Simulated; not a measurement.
# Ni2In4S8, a composed functional: a self-consistent calculation at fixed positions

Program: an electronic-structure code (development build), plane waves with its own PAW datasets. The cell is a known structure type with other elements put in, then strained and with its atoms displaced. It was generated, and needn't be a real material.

## Input

Lengths are in Å, energies in eV and positions fractional. Keys for the starting density, mixing and convergence are left out.

```yaml
crystal:
  lattice:
    - [0.014745, 5.25364, 5.271681]
    - [5.312054, -0.028533, 5.31496]
    - [5.218357, 5.203221, 0.065164]
  atoms:
    - { symbol: Ni, position: [0.027144, 0.000215, 0.990056] }
    - { symbol: Ni, position: [0.254855, 0.237485, 0.246414] }
    - { symbol: In, position: [0.627893, 0.630277, 0.613876] }
    - { symbol: In, position: [0.131688, 0.621963, 0.621809] }
    - { symbol: In, position: [0.617043, 0.651236, 0.117277] }
    - { symbol: In, position: [0.633428, 0.138158, 0.612895] }
    - { symbol: S, position: [0.372412, 0.386866, 0.38083] }
    - { symbol: S, position: [0.401717, 0.866203, 0.872674] }
    - { symbol: S, position: [0.36338, 0.390752, 0.858677] }
    - { symbol: S, position: [0.878587, 0.366329, 0.866992] }
    - { symbol: S, position: [0.858422, 0.364844, 0.368296] }
    - { symbol: S, position: [0.885527, 0.865542, 0.837418] }
    - { symbol: S, position: [0.374294, 0.861876, 0.372168] }
    - { symbol: S, position: [0.856795, 0.899193, 0.371968] }
kpoints:
  mp_grid: { grid: [3, 3, 3], shift: [0.0, 0.0, 0.5] }
magnetization:
  spin_polarized: false
scf:
  occupations: { method: fermi_dirac }
  lower_state_search: "off"
hamiltonian:
  pseudopotentials: { kind: paw }
  xc:
    exchange: { pbe: { weight: 1.0, kappa: 1.21, mu: 0.2149 } }
    correlation: pbe
basis:
  ecutwfc: 420
```

## Result

- Free energy: -41311.5821 eV per cell, -2950.8273 eV per atom (its zero depends on the PAW datasets)
- Energy extrapolated to zero smearing: -41311.3505 eV per cell
- Valence electrons: 136
- k-points at the start of the run: 14
- Spin: not polarised

Electrons near each atom are the smooth valence density's integral over a sphere (radii in Å: Ni 1.38, In 1.40, S 1.32). The spheres may overlap, only waves up to 11 Å⁻¹ are summed, and the values aren't ionic charges.

| Atom | Electrons |
|---|---|
| Ni 1 | 17.46 |
| Ni 2 | 17.37 |
| In 3 | 11.42 |
| In 4 | 11.61 |
| In 5 | 11.56 |
| In 6 | 11.61 |
| S 7 | 5.35 |
| S 8 | 5.44 |
| S 9 | 5.40 |
| S 10 | 5.31 |
| S 11 | 5.41 |
| S 12 | 5.41 |
| S 13 | 5.45 |
| S 14 | 5.36 |

Long-wave Fourier components of the smooth valence density, as its integral over the cell times exp(-iG·r), in electrons:

| h k l | d, Å | Re | Im |
|---|---|---|---|
| 0 1 0 | 6.130 | 2.73 | -0.03 |
| 1 1 1 | 6.086 | -3.81 | -2.45 |
| 1 0 0 | 6.063 | -0.55 | -3.28 |
| 0 0 1 | 5.986 | -0.84 | 0.17 |
| 1 1 0 | 5.260 | 1.10 | -3.43 |
| 0 1 1 | 5.256 | 0.85 | -0.90 |
| 1 0 1 | 5.242 | 0.36 | -1.50 |
| 1 2 1 | 3.757 | 29.3 | -1.41 |
| 1 -1 0 | 3.740 | 28.9 | 0.83 |
| 2 1 1 | 3.721 | 29.1 | -3.24 |
| 0 1 -1 | 3.705 | 29.7 | 2.77 |
| 1 1 2 | 3.684 | 29.6 | 0.06 |
| 1 0 -1 | 3.680 | 28.8 | -6.52 |
| 0 2 1 | 3.199 | 20.0 | 25.9 |

This state isn't known to be the ground state.
